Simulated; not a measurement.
# Zn4Ag2Au2Al2LuGe2, r2SCAN: a self-consistent calculation at fixed positions

Program: an electronic-structure code (development build), plane waves with its own PAW datasets. The cell is a stack of two films. It was generated, and needn't be a real material.

## Input

Lengths are in Å, energies in eV and positions fractional. Keys for the starting density, mixing and convergence are left out.

```yaml
crystal:
  lattice:
    - [4.438921, 0.008753, 0.03447]
    - [-0.013122, -6.369942, -0.175791]
    - [0.070448, 0.239639, 8.74097]
  atoms:
    - { symbol: Zn, position: [0.167915, 0.669263, 0.115755] }
    - { symbol: Zn, position: [0.684792, 0.185866, 0.379507] }
    - { symbol: Zn, position: [0.16357, 0.172596, 0.122007] }
    - { symbol: Zn, position: [0.666561, 0.64079, 0.402539] }
    - { symbol: Ag, position: [0.684157, 0.419255, 0.118779] }
    - { symbol: Ag, position: [0.177574, 0.912339, 0.404715] }
    - { symbol: Au, position: [0.704215, 0.915388, 0.123538] }
    - { symbol: Au, position: [0.172116, 0.416214, 0.389903] }
    - { symbol: Al, position: [0.316174, 0.324607, 0.901284] }
    - { symbol: Al, position: [0.819446, 0.046432, 0.79866] }
    - { symbol: Lu, position: [0.313489, 0.645863, 0.632675] }
    - { symbol: Ge, position: [0.295581, 0.914358, 0.917237] }
    - { symbol: Ge, position: [0.831028, 0.423705, 0.766932] }
kpoints:
  mp_grid: { grid: [4, 3, 2], shift: [0.5, 0.0, 0.0] }
magnetization:
  spin_polarized: false
scf:
  occupations: { method: fermi_dirac, width: 0.0332 }
  lower_state_search: "off"
hamiltonian:
  pseudopotentials: { kind: paw }
  xc: r2scan
basis:
  ecutwfc: 500
```

## Result

- Free energy: -79266.5575 eV per cell, -6097.4275 eV per atom (its zero depends on the PAW datasets)
- Energy extrapolated to zero smearing: -79266.5458 eV per cell
- Valence electrons: 183
- k-points at the start of the run: 12
- Spin: not polarised

Electrons near each atom are the smooth valence density's integral over a sphere (radii in Å: Zn 1.40, Ag 1.40, Au 1.40, Al 1.40, Lu 1.40, Ge 1.40). The spheres may overlap, only waves up to 11 Å⁻¹ are summed, and the values aren't ionic charges.

| Atom | Electrons |
|---|---|
| Zn 1 | 11.30 |
| Zn 2 | 11.13 |
| Zn 3 | 11.54 |
| Zn 4 | 11.34 |
| Ag 5 | 18.17 |
| Ag 6 | 18.03 |
| Au 7 | 17.95 |
| Au 8 | 18.04 |
| Al 9 | 2.26 |
| Al 10 | 2.02 |
| Lu 11 | 22.98 |
| Ge 12 | 13.25 |
| Ge 13 | 13.06 |

Long-wave Fourier components of the smooth valence density, as its integral over the cell times exp(-iG·r), in electrons:

| h k l | d, Å | Re | Im |
|---|---|---|---|
| 0 0 1 | 8.730 | -3.77 | -35.0 |
| 0 1 0 | 6.363 | -16.3 | 15.1 |
| 0 1 -1 | 5.282 | 28.4 | 3.64 |
| 0 1 1 | 5.013 | 5.97 | -20.4 |
| 1 0 0 | 4.439 | -1.04 | -17.9 |
| 0 0 2 | 4.365 | 7.48 | -7.64 |
| 1 0 1 | 3.982 | 10.3 | 14.8 |
| 1 0 -1 | 3.932 | -12.7 | 22.3 |
| 0 1 -2 | 3.695 | -0.04 | -6.55 |
| 1 -1 0 | 3.646 | -24.1 | 1.52 |
| 1 1 0 | 3.635 | 25.7 | -16.7 |
| 0 1 2 | 3.511 | 26.5 | 25.7 |
| 1 -1 1 | 3.419 | -3.46 | -34.2 |
| 1 1 -1 | 3.378 | -22.7 | -20.5 |

This state isn't known to be the ground state.
